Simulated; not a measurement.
# Pb7Se7, PBE: a self-consistent calculation at fixed positions

Program: an electronic-structure code (development build), plane waves with its own PAW datasets. The cell is a slab in vacuum. It was generated, and needn't be a real material.

## Input

Lengths are in Å, energies in eV and positions fractional. Keys for the starting density, mixing and convergence are left out.

```yaml
crystal:
  lattice:
    - [4.332894, 0.0, 0.0]
    - [2.20299, -3.756694, 0.0]
    - [0.0, 0.0, 40.88141974]
  atoms:
    - { symbol: Pb, position: [0.237965, 0.273354, 0.25383631] }
    - { symbol: Pb, position: [0.515501, 0.629384, 0.34334307] }
    - { symbol: Pb, position: [0.909107, 0.88406, 0.42807413] }
    - { symbol: Pb, position: [0.154219, 0.333323, 0.5081235] }
    - { symbol: Pb, position: [0.497686, 0.776295, 0.6046223] }
    - { symbol: Pb, position: [0.835519, 0.998907, 0.6871675] }
    - { symbol: Pb, position: [0.221894, 0.258161, 0.78417444] }
    - { symbol: Se, position: [0.625378, 0.50322, 0.21582556] }
    - { symbol: Se, position: [0.930382, 0.967769, 0.29309117] }
    - { symbol: Se, position: [0.216781, 0.319388, 0.38896071] }
    - { symbol: Se, position: [0.482246, 0.579748, 0.46945556] }
    - { symbol: Se, position: [0.866138, 0.931929, 0.55514362] }
    - { symbol: Se, position: [0.313977, 0.194216, 0.64601389] }
    - { symbol: Se, position: [0.579166, 0.60477, 0.7346585] }
kpoints:
  mp_grid: { grid: [5, 5, 1], shift: [0.5, 0.5, 0.0] }
magnetization:
  spin_polarized: false
scf:
  occupations: { method: fermi_dirac }
hamiltonian:
  pseudopotentials: { kind: paw }
  xc: pbe
basis:
  ecutwfc: 420
efield:
  axis: 3
  dipole_correction: true
  amplitude: 0.137
```

## Result

- Free energy: -121631.0816 eV per cell, -8687.9344 eV per atom (its zero depends on the PAW datasets)
- Energy extrapolated to zero smearing: -121630.9791 eV per cell
- Valence electrons: 210
- k-points at the start of the run: 13
- Spin: not polarised

Electrons near each atom are the smooth valence density's integral over a sphere (radii in Å: Pb 1.40, Se 1.40). The spheres may overlap, only waves up to 11 Å⁻¹ are summed, and the values aren't ionic charges.

| Atom | Electrons |
|---|---|
| Pb 1 | 11.92 |
| Pb 2 | 11.84 |
| Pb 3 | 11.98 |
| Pb 4 | 11.92 |
| Pb 5 | 12.10 |
| Pb 6 | 11.94 |
| Pb 7 | 11.79 |
| Se 8 | 14.84 |
| Se 9 | 14.94 |
| Se 10 | 15.03 |
| Se 11 | 15.09 |
| Se 12 | 14.92 |
| Se 13 | 15.31 |
| Se 14 | 14.86 |

Long-wave Fourier components of the smooth valence density, as its integral over the cell times exp(-iG·r), in electrons:

| h k l | d, Å | Re | Im |
|---|---|---|---|
| 0 0 1 | 40.881 | -103 | -6.23 |
| 0 0 2 | 20.441 | -33.6 | -0.02 |
| 0 0 3 | 13.627 | 15.3 | 1.97 |
| 0 0 4 | 10.220 | 28.4 | 8.69 |
| 0 0 5 | 8.176 | 5.04 | -11.7 |
| 0 0 6 | 6.814 | -17.1 | 1.18 |
| 0 0 7 | 5.840 | -13.4 | 4.25 |
| 0 0 8 | 5.110 | 8.97 | -2.50 |
| 0 0 9 | 4.542 | 8.53 | 3.48 |
| 0 0 10 | 4.088 | 1.68 | 1.87 |
| 1 1 0 | 3.769 | -1.52 | -3.11 |
| 0 1 0 | 3.757 | -5.84 | -5.64 |
| 1 1 1 | 3.753 | 5.98 | -29.5 |
| 1 1 -1 | 3.753 | -1.86 | 7.21 |

This state isn't known to be the ground state.
